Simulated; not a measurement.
# ZnLa, PBE: a self-consistent calculation at fixed positions

Program: an electronic-structure code (development build), plane waves with its own PAW datasets. The cell is a known structure type with other elements put in, then strained and with its atoms displaced. It was generated, and needn't be a real material.

## Input

Lengths are in Å, energies in eV and positions fractional. Keys for the starting density, mixing and convergence are left out.

```yaml
crystal:
  lattice:
    - [3.499192, -0.009227, -0.0175]
    - [-0.009227, 3.574842, 0.00607]
    - [-0.0175, 0.00607, 3.551596]
  atoms:
    - { symbol: Zn, position: [0.024615, 0.966085, 0.950652] }
    - { symbol: La, position: [0.484652, 0.555293, 0.550193] }
kpoints:
  mp_grid: { grid: [5, 5, 5], shift: [0.0, 0.5, 0.0] }
magnetization:
  spin_polarized: false
scf:
  occupations: { method: fermi_dirac }
  lower_state_search: "off"
hamiltonian:
  pseudopotentials: { kind: paw }
  xc: pbe
basis:
  ecutwfc: 420
```

## Result

- Free energy: -9568.9437 eV per cell, -4784.4718 eV per atom (its zero depends on the PAW datasets)
- Energy extrapolated to zero smearing: -9568.9201 eV per cell
- Valence electrons: 23
- k-points at the start of the run: 63
- Spin: not polarised

Electrons near each atom are the smooth valence density's integral over a sphere (radii in Å: Zn 1.40, La 1.40). The spheres may overlap, only waves up to 11 Å⁻¹ are summed, and the values aren't ionic charges.

| Atom | Electrons |
|---|---|
| Zn 1 | 11.49 |
| La 2 | 8.44 |

Long-wave Fourier components of the smooth valence density, as its integral over the cell times exp(-iG·r), in electrons:

| h k l | d, Å | Re | Im |
|---|---|---|---|
| 0 1 0 | 3.575 | 4.13 | 3.77 |
| 0 0 1 | 3.551 | 3.86 | 4.46 |
| 1 0 0 | 3.499 | 4.00 | -1.92 |
| 0 1 1 | 2.524 | 8.72 | 2.10 |
| 0 1 -1 | 2.515 | 10.3 | -0.82 |
| 1 -1 0 | 2.507 | 9.48 | -1.55 |
| 1 0 -1 | 2.505 | 9.24 | -2.29 |
| 1 1 0 | 2.494 | 10.1 | -0.23 |
| 1 0 1 | 2.480 | 10.0 | 0.58 |
| 1 -1 -1 | 2.057 | 3.80 | -5.17 |
| 1 1 -1 | 2.046 | 4.64 | -1.70 |
| 1 -1 1 | 2.039 | 4.85 | -0.57 |
| 1 1 1 | 2.037 | 4.63 | 3.15 |
| 0 2 0 | 1.787 | 5.83 | 1.85 |

This state isn't known to be the ground state.
